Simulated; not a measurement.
# BaP2Zn2, a composed functional: a self-consistent calculation at fixed positions

Program: an electronic-structure code (development build), plane waves with its own PAW datasets. The cell is strained, with displaced atoms. It was generated, and needn't be a real material.

## Input

Lengths are in Å, energies in eV and positions fractional. Keys for the starting density, mixing and convergence are left out.

```yaml
crystal:
  lattice:
    - [0.05676, 4.037702, -0.125567]
    - [4.056247, 0.05676, -0.062451]
    - [2.159278, 2.253875, -6.658964]
  atoms:
    - { symbol: Ba, position: [0.052606, 0.994506, 0.958862] }
    - { symbol: P, position: [0.310112, 0.349785, 0.289196] }
    - { symbol: P, position: [0.690858, 0.639389, 0.729432] }
    - { symbol: Zn, position: [0.692943, 0.240116, 0.540349] }
    - { symbol: Zn, position: [0.286406, 0.687229, 0.466486] }
kpoints:
  mp_grid: { grid: [3, 3, 2], shift: [0, 0, 0] }
magnetization:
  spin_polarized: false
scf:
  occupations: { method: gaussian, width: 0.129 }
hamiltonian:
  pseudopotentials: { kind: paw }
  xc:
    exchange: pbe
    correlation: pbe
    exx: { coeff: 0.323, omega: 0.106 }
basis:
  ecutwfc: 420
```

## Result

The hybrid ran on the mesh above. Its free energy and density were then corrected to a 5×5×3 mesh, by adding the change that a PBE run showed between the two meshes.

- Free energy: -14109.3241 eV per cell, -2821.8648 eV per atom (its zero depends on the PAW datasets)
- Valence electrons: 44
- k-points at the start of the run: 10
- Spin: not polarised

Electrons near each atom are the smooth valence density's integral over a sphere (radii in Å: Ba 1.40, P 1.39, Zn 1.40). The spheres may overlap, only waves up to 11 Å⁻¹ are summed, and the values aren't ionic charges.

| Atom | Electrons |
|---|---|
| Ba 1 | 7.37 |
| P 2 | 4.65 |
| P 3 | 4.63 |
| Zn 4 | 11.41 |
| Zn 5 | 11.50 |

Long-wave Fourier components of the smooth valence density, as its integral over the cell times exp(-iG·r), in electrons:

| h k l | d, Å | Re | Im |
|---|---|---|---|
| 0 0 1 | 6.553 | -15.5 | 2.50 |
| 1 0 1 | 3.921 | 1.30 | 0.00 |
| 0 1 1 | 3.906 | 8.20 | 3.10 |
| 0 1 0 | 3.841 | -1.68 | -0.65 |
| 1 0 0 | 3.787 | -2.94 | -1.92 |
| 0 0 2 | 3.277 | 15.1 | 1.79 |
| 1 0 2 | 3.058 | 8.98 | 0.41 |
| 0 1 2 | 3.017 | -3.67 | -0.38 |
| 0 1 -1 | 2.928 | 5.13 | -0.67 |
| 1 1 1 | 2.897 | -9.46 | -4.68 |
| 1 0 -1 | 2.875 | 14.0 | -0.82 |
| 1 -1 0 | 2.821 | -8.57 | 1.20 |
| 1 1 2 | 2.716 | 17.8 | 4.31 |
| 1 -1 1 | 2.613 | 17.7 | -3.09 |

This state isn't known to be the ground state.
